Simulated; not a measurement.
# Ag2YIn, r2SCAN: a self-consistent calculation at fixed positions

Program: an electronic-structure code (development build), plane waves with its own PAW datasets. The cell is strained, with displaced atoms. It was generated, and needn't be a real material.

## Input

Lengths are in Å, energies in eV and positions fractional. Keys for the starting density, mixing and convergence are left out.

```yaml
crystal:
  lattice:
    - [0.02254, 3.418609, 3.486618]
    - [3.532278, -0.054546, 3.563704]
    - [3.486932, 3.450349, -0.009199]
  atoms:
    - { symbol: Ag, position: [0.263476, 0.230605, 0.259027] }
    - { symbol: Ag, position: [0.748265, 0.747126, 0.749141] }
    - { symbol: "Y", position: [0.505699, 0.496615, 0.502593] }
    - { symbol: In, position: [0.002534, 0.004439, 0.99773] }
kpoints:
  mp_grid: { grid: [5, 5, 5], shift: [0.0, 0.0, 0.5] }
magnetization:
  spin_polarized: false
scf:
  occupations: { method: gaussian, width: 0.0666 }
  lower_state_search: "off"
hamiltonian:
  pseudopotentials: { kind: paw }
  xc: r2scan
basis:
  ecutwfc: 500
```

## Result

- Free energy: -24681.0751 eV per cell, -6170.2688 eV per atom (its zero depends on the PAW datasets)
- Energy extrapolated to zero smearing: -24681.0732 eV per cell
- Valence electrons: 62
- k-points at the start of the run: 63
- Spin: not polarised

Electrons near each atom are the smooth valence density's integral over a sphere (radii in Å: Ag 1.40, Y 1.40, In 1.40). The spheres may overlap, only waves up to 11 Å⁻¹ are summed, and the values aren't ionic charges.

| Atom | Electrons |
|---|---|
| Ag 1 | 18.14 |
| Ag 2 | 18.14 |
| Y 3 | 8.83 |
| In 4 | 11.48 |

Long-wave Fourier components of the smooth valence density, as the integral over the cell of the density times exp(-iG·r), in electrons:

| h k l | d, Å | Re | Im |
|---|---|---|---|
| 0 1 0 | 4.105 | 4.05 | -0.30 |
| 0 0 1 | 4.035 | 1.57 | 0.27 |
| 1 1 1 | 4.020 | 3.31 | -0.06 |
| 1 0 0 | 3.987 | 1.08 | 0.15 |
| 1 1 0 | 3.529 | -13.3 | -1.40 |
| 0 1 1 | 3.498 | -13.2 | -1.33 |
| 1 0 1 | 3.461 | -13.1 | 1.40 |
| 1 2 1 | 2.508 | 32.0 | 1.28 |
| 0 1 -1 | 2.502 | 31.8 | 1.95 |
| 1 -1 0 | 2.468 | 31.3 | -2.42 |
| 1 0 -1 | 2.461 | 31.4 | -0.50 |
| 1 1 2 | 2.453 | 31.3 | -0.67 |
| 2 1 1 | 2.441 | 31.1 | -1.16 |
| 1 2 0 | 2.150 | 0.92 | -0.50 |

This state isn't known to be the ground state.
